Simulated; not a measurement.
# Ba2ZnSbO6, PBE with spin-orbit coupling: a self-consistent calculation at fixed positions

Program: an electronic-structure code (development build), plane waves with its own PAW datasets. The cell is a known structure type with other elements put in, then strained and with its atoms displaced. It was generated, and needn't be a real material.

## Input

Lengths are in Å, energies in eV and positions fractional. Keys for the starting density, mixing and convergence are left out.

```yaml
crystal:
  lattice:
    - [2.979526, 1.930541, 4.613558]
    - [-2.769053, 1.803974, 4.529101]
    - [-0.004374, -3.31283, 4.42168]
  atoms:
    - { symbol: Ba, position: [0.255748, 0.246679, 0.241788] }
    - { symbol: Ba, position: [0.742674, 0.752773, 0.739948] }
    - { symbol: Zn, position: [0.997085, 0.998819, 0.004543] }
    - { symbol: Sb, position: [0.495172, 0.508325, 0.504594] }
    - { symbol: O, position: [0.760049, 0.708004, 0.264241] }
    - { symbol: O, position: [0.268557, 0.757894, 0.703204] }
    - { symbol: O, position: [0.703155, 0.271711, 0.763404] }
    - { symbol: O, position: [0.240408, 0.301378, 0.72298] }
    - { symbol: O, position: [0.737347, 0.235806, 0.302498] }
    - { symbol: O, position: [0.296767, 0.740155, 0.233843] }
kpoints:
  mp_grid: { grid: [4, 4, 4], shift: [0.0, 0.0, 0.5] }
magnetization:
  noncollinear: true
  spin_orbit: true
scf:
  occupations: { method: fermi_dirac }
hamiltonian:
  pseudopotentials: { kind: paw_fr }
  xc: pbe
basis:
  ecutwfc: 420
```

## Result

- Free energy: -25121.8673 eV per cell, -2512.1867 eV per atom (its zero depends on the PAW datasets)
- Energy extrapolated to zero smearing: -25121.7634 eV per cell
- Valence electrons: 83
- k-points at the start of the run: 32
- Spin: spinor wavefunctions, with every site's spin moment under 0.01 μB

Electrons near each atom are the smooth valence density's integral over a sphere (radii in Å: Ba 1.40, Zn 1.40, Sb 1.40, O 0.95). The spheres may overlap, only waves up to 11 Å⁻¹ are summed, and the values aren't ionic charges.

| Atom | Electrons |
|---|---|
| Ba 1 | 7.43 |
| Ba 2 | 7.43 |
| Zn 3 | 11.20 |
| Sb 4 | 14.90 |
| O 5 | 5.68 |
| O 6 | 5.81 |
| O 7 | 5.76 |
| O 8 | 5.69 |
| O 9 | 5.72 |
| O 10 | 5.76 |

Long-wave Fourier components of the smooth valence density, as its integral over the cell times exp(-iG·r), in electrons:

| h k l | d, Å | Re | Im |
|---|---|---|---|
| 1 0 0 | 4.870 | -5.61 | -0.16 |
| 0 0 1 | 4.737 | -5.27 | 0.06 |
| 0 1 0 | 4.642 | -4.62 | 0.82 |
| 1 1 1 | 4.514 | -4.74 | 0.61 |
| 1 1 0 | 4.231 | 19.8 | -0.12 |
| 1 0 1 | 3.980 | 19.7 | -0.80 |
| 0 1 1 | 3.978 | 19.9 | -1.88 |
| 1 0 -1 | 3.011 | 15.0 | 0.88 |
| 0 1 -1 | 2.902 | 14.5 | 1.02 |
| 2 1 1 | 2.896 | 14.9 | 0.24 |
| 1 -1 0 | 2.871 | 14.2 | 1.08 |
| 1 2 1 | 2.797 | 14.3 | -0.86 |
| 1 1 2 | 2.759 | 14.2 | 0.64 |
| 2 1 0 | 2.585 | -4.29 | 0.39 |

This state isn't known to be the ground state.
